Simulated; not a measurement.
# Ba2Na2O6B, a composed functional: a self-consistent calculation at fixed positions

Program: an electronic-structure code (development build), plane waves with its own PAW datasets. The cell is a crystal's, with a point defect. It was generated, and needn't be a real material.

## Input

Lengths are in Å, energies in eV and positions fractional. Keys for the starting density, mixing and convergence are left out.

```yaml
crystal:
  lattice:
    - [4.778745, 2.792946, -0.019813]
    - [4.771051, -2.779708, 0.020836]
    - [0.948863, 0.045977, -6.150373]
  atoms:
    - { symbol: Ba, position: [0.661644, 0.664304, 0.275556] }
    - { symbol: Ba, position: [0.313531, 0.338884, 0.742378] }
    - { symbol: Na, position: [0.013701, 0.994772, 0.004552] }
    - { symbol: Na, position: [0.992525, 0.995447, 0.49245] }
    - { symbol: O, position: [0.79585, 0.805232, 0.817268] }
    - { symbol: O, position: [0.19642, 0.201254, 0.184971] }
    - { symbol: O, position: [0.820624, 0.388389, 0.686333] }
    - { symbol: O, position: [0.62838, 0.178822, 0.289287] }
    - { symbol: O, position: [0.18048, 0.614741, 0.299731] }
    - { symbol: O, position: [0.382232, 0.817465, 0.698504] }
    - { symbol: B, position: [0.332748, 0.325463, 0.251697] }
kpoints:
  mp_grid: { grid: [4, 4, 3], shift: [0.0, 0.0, 0.5] }
magnetization:
  spin_polarized: false
scf:
  occupations: { method: fermi_dirac, width: 0.0221 }
  lower_state_search: "off"
hamiltonian:
  pseudopotentials: { kind: paw }
  xc: { exchange: r2scan, correlation: pbe }
basis:
  ecutwfc: 500
```

## Result

- Free energy: -18478.2324 eV per cell, -1679.8393 eV per atom (its zero depends on the PAW datasets)
- Energy extrapolated to zero smearing: -18478.2289 eV per cell
- Valence electrons: 77
- k-points at the start of the run: 26
- Spin: not polarised

Electrons near each atom are the smooth valence density's integral over a sphere (radii in Å: Ba 1.40, Na 1.40, O 0.95, B 1.15). The spheres may overlap, only waves up to 11 Å⁻¹ are summed, and the values aren't ionic charges.

| Atom | Electrons |
|---|---|
| Ba 1 | 7.38 |
| Ba 2 | 7.37 |
| Na 3 | 8.36 |
| Na 4 | 8.50 |
| O 5 | 5.38 |
| O 6 | 5.90 |
| O 7 | 5.40 |
| O 8 | 5.82 |
| O 9 | 5.84 |
| O 10 | 5.40 |
| B 11 | 4.85 |

Long-wave Fourier components of the smooth valence density, as its integral over the cell times exp(-iG·r), in electrons:

| h k l | d, Å | Re | Im |
|---|---|---|---|
| 0 0 1 | 6.150 | -4.19 | -3.37 |
| 1 0 0 | 4.799 | 8.96 | -2.16 |
| 0 1 0 | 4.797 | 7.92 | -1.19 |
| 1 1 0 | 4.719 | 5.71 | 1.31 |
| 1 1 1 | 4.054 | 0.80 | -0.40 |
| 1 0 1 | 3.961 | -0.81 | -1.05 |
| 0 1 1 | 3.908 | -0.95 | -0.43 |
| 0 1 -1 | 3.669 | 7.97 | -0.65 |
| 1 0 -1 | 3.628 | 5.85 | -1.89 |
| 1 1 -1 | 3.495 | -10.8 | 0.81 |
| 0 0 2 | 3.075 | -15.7 | 0.05 |
| 1 -1 0 | 2.786 | 12.2 | 0.52 |
| 1 1 2 | 2.777 | 4.38 | -1.61 |
| 2 1 0 | 2.740 | 13.0 | 0.92 |

This state isn't known to be the ground state.
